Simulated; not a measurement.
# Ba3In2Cl2O5, PBE: a self-consistent calculation at fixed positions

Program: an electronic-structure code (development build), plane waves with its own PAW datasets. The cell is strained, with displaced atoms. It was generated, and needn't be a real material.

## Input

Lengths are in Å, energies in eV and positions fractional. Keys for the starting density, mixing and convergence are left out.

```yaml
crystal:
  lattice:
    - [0.014611, 4.227683, -0.069653]
    - [4.146567, 0.014611, -0.006909]
    - [2.100921, 2.326106, -12.701236]
  atoms:
    - { symbol: Ba, position: [0.49079, 0.492565, 0.00181] }
    - { symbol: Ba, position: [0.336352, 0.345491, 0.322745] }
    - { symbol: Ba, position: [0.660979, 0.661358, 0.677805] }
    - { symbol: In, position: [0.078143, 0.073119, 0.835264] }
    - { symbol: In, position: [0.916095, 0.92908, 0.163941] }
    - { symbol: Cl, position: [0.210504, 0.198798, 0.588094] }
    - { symbol: Cl, position: [0.7919, 0.779968, 0.408703] }
    - { symbol: O, position: [0.599015, 0.096758, 0.813531] }
    - { symbol: O, position: [0.091211, 0.594085, 0.811192] }
    - { symbol: O, position: [0.407521, 0.902297, 0.191479] }
    - { symbol: O, position: [0.917919, 0.397224, 0.187257] }
    - { symbol: O, position: [0.984722, 0.004498, 0.997107] }
kpoints:
  mp_grid: { grid: [4, 5, 2], shift: [0.5, 0.0, 0.5] }
magnetization:
  spin_polarized: false
scf:
  occupations: { method: fermi_dirac }
  lower_state_search: "off"
hamiltonian:
  pseudopotentials: { kind: paw }
  xc: pbe
basis:
  ecutwfc: 420
```

## Result

- Free energy: -34054.2010 eV per cell, -2837.8501 eV per atom (its zero depends on the PAW datasets)
- Energy extrapolated to zero smearing: -34054.2010 eV per cell
- Valence electrons: 100
- k-points at the start of the run: 20
- Spin: not polarised

Electrons near each atom are the smooth valence density's integral over a sphere (radii in Å: Ba 1.40, In 1.40, Cl 1.28, O 0.95). The spheres may overlap, only waves up to 11 Å⁻¹ are summed, and the values aren't ionic charges.

| Atom | Electrons |
|---|---|
| Ba 1 | 7.33 |
| Ba 2 | 7.42 |
| Ba 3 | 7.41 |
| In 4 | 11.82 |
| In 5 | 11.78 |
| Cl 6 | 6.25 |
| Cl 7 | 6.26 |
| O 8 | 5.67 |
| O 9 | 5.68 |
| O 10 | 5.67 |
| O 11 | 5.69 |
| O 12 | 5.68 |

Long-wave Fourier components of the smooth valence density, as its integral over the cell times exp(-iG·r), in electrons:

| h k l | d, Å | Re | Im |
|---|---|---|---|
| 0 0 1 | 12.658 | 17.4 | -0.11 |
| 0 0 2 | 6.329 | -17.9 | 0.32 |
| 0 0 3 | 4.219 | -15.6 | 0.25 |
| 1 0 1 | 4.191 | 12.9 | 0.79 |
| 1 0 0 | 4.146 | 13.3 | 0.34 |
| 0 1 1 | 4.094 | 12.9 | -0.35 |
| 0 1 0 | 4.090 | 13.3 | -0.43 |
| 1 0 2 | 3.829 | 2.80 | 0.42 |
| 1 0 -1 | 3.730 | 4.47 | 0.33 |
| 0 1 2 | 3.726 | 2.11 | -0.80 |
| 0 1 -1 | 3.717 | 4.82 | -1.09 |
| 1 0 3 | 3.298 | -7.80 | -0.06 |
| 0 1 3 | 3.213 | -8.20 | 1.70 |
| 0 1 -2 | 3.203 | -6.81 | -0.18 |

This state isn't known to be the ground state.
